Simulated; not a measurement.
# Te3, a composed functional: a self-consistent calculation at fixed positions

Program: an electronic-structure code (development build), plane waves with its own PAW datasets. The cell is a crystal's, with a point defect. It was generated, and needn't be a real material.

## Input

Lengths are in Å, energies in eV and positions fractional. Keys for the starting density, mixing and convergence are left out.

```yaml
crystal:
  lattice:
    - [1.862534, 3.239887, -0.002389]
    - [-1.770794, 3.186921, 0.033191]
    - [-0.115221, 0.05759, 11.646903]
  atoms:
    - { symbol: Te, position: [0.034431, 0.96358, 0.995932] }
    - { symbol: Te, position: [0.003956, 0.018536, 0.493155] }
    - { symbol: Te, position: [0.360018, 0.317118, 0.752686] }
kpoints:
  mp_grid: { grid: [6, 6, 2], shift: [0.0, 0.5, 0.0] }
magnetization:
  spin_polarized: false
scf:
  occupations: { method: fermi_dirac }
  lower_state_search: "off"
hamiltonian:
  pseudopotentials: { kind: paw }
  xc: { exchange: r2scan, correlation: pbe }
basis:
  ecutwfc: 500
```

## Result

- Free energy: -20980.3498 eV per cell, -6993.4499 eV per atom (its zero depends on the PAW datasets)
- Energy extrapolated to zero smearing: -20980.2794 eV per cell
- Valence electrons: 48
- k-points at the start of the run: 36
- Spin: not polarised

Electrons near each atom are the smooth valence density's integral over a sphere (radii in Å: Te 1.40). The spheres may overlap, only waves up to 11 Å⁻¹ are summed, and the values aren't ionic charges.

| Atom | Electrons |
|---|---|
| Te 1 | 13.80 |
| Te 2 | 13.79 |
| Te 3 | 13.75 |

Long-wave Fourier components of the smooth valence density, as its integral over the cell times exp(-iG·r), in electrons:

| h k l | d, Å | Re | Im |
|---|---|---|---|
| 0 0 1 | 11.645 | 0.26 | 15.0 |
| 0 0 2 | 5.822 | 13.5 | 2.32 |
| 0 0 3 | 3.882 | -0.48 | -11.8 |
| 1 1 0 | 3.212 | 15.3 | 7.48 |
| 1 0 0 | 3.201 | 13.2 | -9.84 |
| 0 1 0 | 3.123 | 15.0 | -7.64 |
| 1 1 1 | 3.105 | -8.58 | -2.74 |
| 1 0 -1 | 3.097 | -7.69 | 4.28 |
| 1 1 -1 | 3.089 | 8.55 | 5.95 |
| 1 0 1 | 3.077 | 6.97 | -8.11 |
| 0 1 1 | 3.033 | 8.13 | -0.89 |
| 0 1 -1 | 3.000 | -8.57 | 6.96 |
| 0 0 4 | 2.911 | 26.9 | 1.83 |
| 1 1 2 | 2.825 | 21.2 | -7.92 |

This state isn't known to be the ground state.
